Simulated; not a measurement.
# Pd3La, r2SCANh: a self-consistent calculation at fixed positions

Program: an electronic-structure code (development build), plane waves with its own PAW datasets. The cell is a known structure type with other elements put in, at an estimated volume. It was generated, and needn't be a real material.

## Input

Lengths are in Å, energies in eV and positions fractional. Keys for the starting density, mixing and convergence are left out.

```yaml
crystal:
  lattice:
    - [4.194872, 0.0, 0.0]
    - [0.0, 4.194872, 0.0]
    - [0.0, 0.0, 4.194872]
  atoms:
    - { symbol: Pd, position: [0.0, 0.5, 0.5] }
    - { symbol: Pd, position: [0.5, 0.0, 0.5] }
    - { symbol: Pd, position: [0.5, 0.5, 0.0] }
    - { symbol: La, position: [0.0, 0.0, 0.0] }
kpoints:
  mp_grid: { grid: [3, 3, 3], shift: [0, 0, 0] }
magnetization:
  spin_polarized: false
scf:
  occupations: { method: cold, width: 0.0658 }
hamiltonian:
  pseudopotentials: { kind: paw }
  xc: r2scanh
basis:
  ecutwfc: 500
```

## Result

The hybrid ran on the mesh above. Its free energy and density were then corrected to a 4×4×4 mesh, by adding the change that an r2SCAN run showed between the two meshes.

- Free energy: -27223.8056 eV per cell, -6805.9514 eV per atom (its zero depends on the PAW datasets)
- Valence electrons: 65
- k-points at the start of the run: 4
- Spin: not polarised

Electrons near each atom are the smooth valence density's integral over a sphere (radii in Å: Pd 1.40, La 1.40). The spheres may overlap, only waves up to 11 Å⁻¹ are summed, and the values aren't ionic charges.

| Atom | Electrons |
|---|---|
| Pd 1 | 17.37 |
| Pd 2 | 17.37 |
| Pd 3 | 17.37 |
| La 4 | 8.35 |

Long-wave Fourier components of the smooth valence density, as its integral over the cell times exp(-iG·r), in electrons:

| h k l | d, Å | Re | Im |
|---|---|---|---|
| 0 0 1 | 4.195 | -8.11 | 0.00 |
| 0 1 0 | 4.195 | -8.11 | 0.00 |
| 1 0 0 | 4.195 | -8.11 | 0.00 |
| 0 1 1 | 2.966 | -7.68 | 0.00 |
| 0 1 -1 | 2.966 | -7.68 | 0.00 |
| 1 0 1 | 2.966 | -7.68 | 0.00 |
| 1 0 -1 | 2.966 | -7.68 | 0.00 |
| 1 1 0 | 2.966 | -7.68 | 0.00 |
| 1 -1 0 | 2.966 | -7.68 | 0.00 |
| 1 1 1 | 2.422 | 31.2 | 0.00 |
| 1 1 -1 | 2.422 | 31.2 | 0.00 |
| 1 -1 1 | 2.422 | 31.2 | 0.00 |
| 1 -1 -1 | 2.422 | 31.2 | 0.00 |
| 0 0 2 | 2.097 | 25.5 | 0.00 |

This state isn't known to be the ground state.
